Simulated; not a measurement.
# In2Sm2Ag4, PBE: a self-consistent calculation at fixed positions

Program: an electronic-structure code (development build), plane waves with its own PAW datasets. The cell is disordered. It was generated, and needn't be a real material.

## Input

Lengths are in Å, energies in eV and positions fractional. Keys for the starting density, mixing and convergence are left out.

```yaml
crystal:
  lattice:
    - [6.384666, 0.20094, 0.244431]
    - [0.270588, 5.365008, 0.943834]
    - [0.183657, 0.818064, 5.623818]
  atoms:
    - { symbol: In, position: [0.749987, 0.574637, 0.551499] }
    - { symbol: In, position: [0.269122, 0.144251, 0.268382] }
    - { symbol: Sm, position: [0.400424, 0.844112, 0.786544] }
    - { symbol: Sm, position: [0.906438, 0.724225, 0.014926] }
    - { symbol: Ag, position: [0.291943, 0.551411, 0.440293] }
    - { symbol: Ag, position: [0.060773, 0.266302, 0.839125] }
    - { symbol: Ag, position: [0.623838, 0.212999, 0.97216] }
    - { symbol: Ag, position: [0.84958, 0.158886, 0.375553] }
kpoints:
  mp_grid: { grid: [3, 4, 4], shift: [0.5, 0.0, 0.0] }
magnetization:
  spin_polarized: false
scf:
  occupations: { method: fermi_dirac }
  lower_state_search: "off"
hamiltonian:
  pseudopotentials: { kind: paw }
  xc: pbe
basis:
  ecutwfc: 420
```

## Result

- Free energy: -58037.8529 eV per cell, -7254.7316 eV per atom (its zero depends on the PAW datasets)
- Energy extrapolated to zero smearing: -58037.0267 eV per cell
- Valence electrons: 134
- k-points at the start of the run: 26
- Spin: not polarised

Electrons near each atom are the smooth valence density's integral over a sphere (radii in Å: In 1.40, Sm 1.40, Ag 1.40). The spheres may overlap, only waves up to 11 Å⁻¹ are summed, and the values aren't ionic charges.

| Atom | Electrons |
|---|---|
| In 1 | 11.62 |
| In 2 | 11.58 |
| Sm 3 | 13.75 |
| Sm 4 | 13.75 |
| Ag 5 | 18.05 |
| Ag 6 | 18.19 |
| Ag 7 | 18.17 |
| Ag 8 | 18.08 |

Long-wave Fourier components of the smooth valence density, as its integral over the cell times exp(-iG·r), in electrons:

| h k l | d, Å | Re | Im |
|---|---|---|---|
| 1 0 0 | 6.360 | 8.22 | 2.67 |
| 0 0 1 | 5.391 | 2.08 | 3.13 |
| 0 1 0 | 5.166 | -2.50 | -21.6 |
| 0 1 1 | 4.489 | 8.64 | -11.9 |
| 1 0 1 | 4.218 | 2.34 | 5.83 |
| 1 1 0 | 4.149 | 4.66 | -5.07 |
| 1 0 -1 | 4.015 | 0.72 | 12.2 |
| 1 -1 0 | 3.884 | -9.59 | 14.0 |
| 1 1 1 | 3.853 | 5.26 | -2.07 |
| 1 -1 -1 | 3.506 | -4.06 | -13.6 |
| 0 1 -1 | 3.260 | 22.0 | -4.58 |
| 2 0 0 | 3.180 | -15.1 | 15.9 |
| 1 1 -1 | 2.915 | -31.4 | 15.3 |
| 1 -1 1 | 2.886 | -9.55 | -27.2 |

This state isn't known to be the ground state.
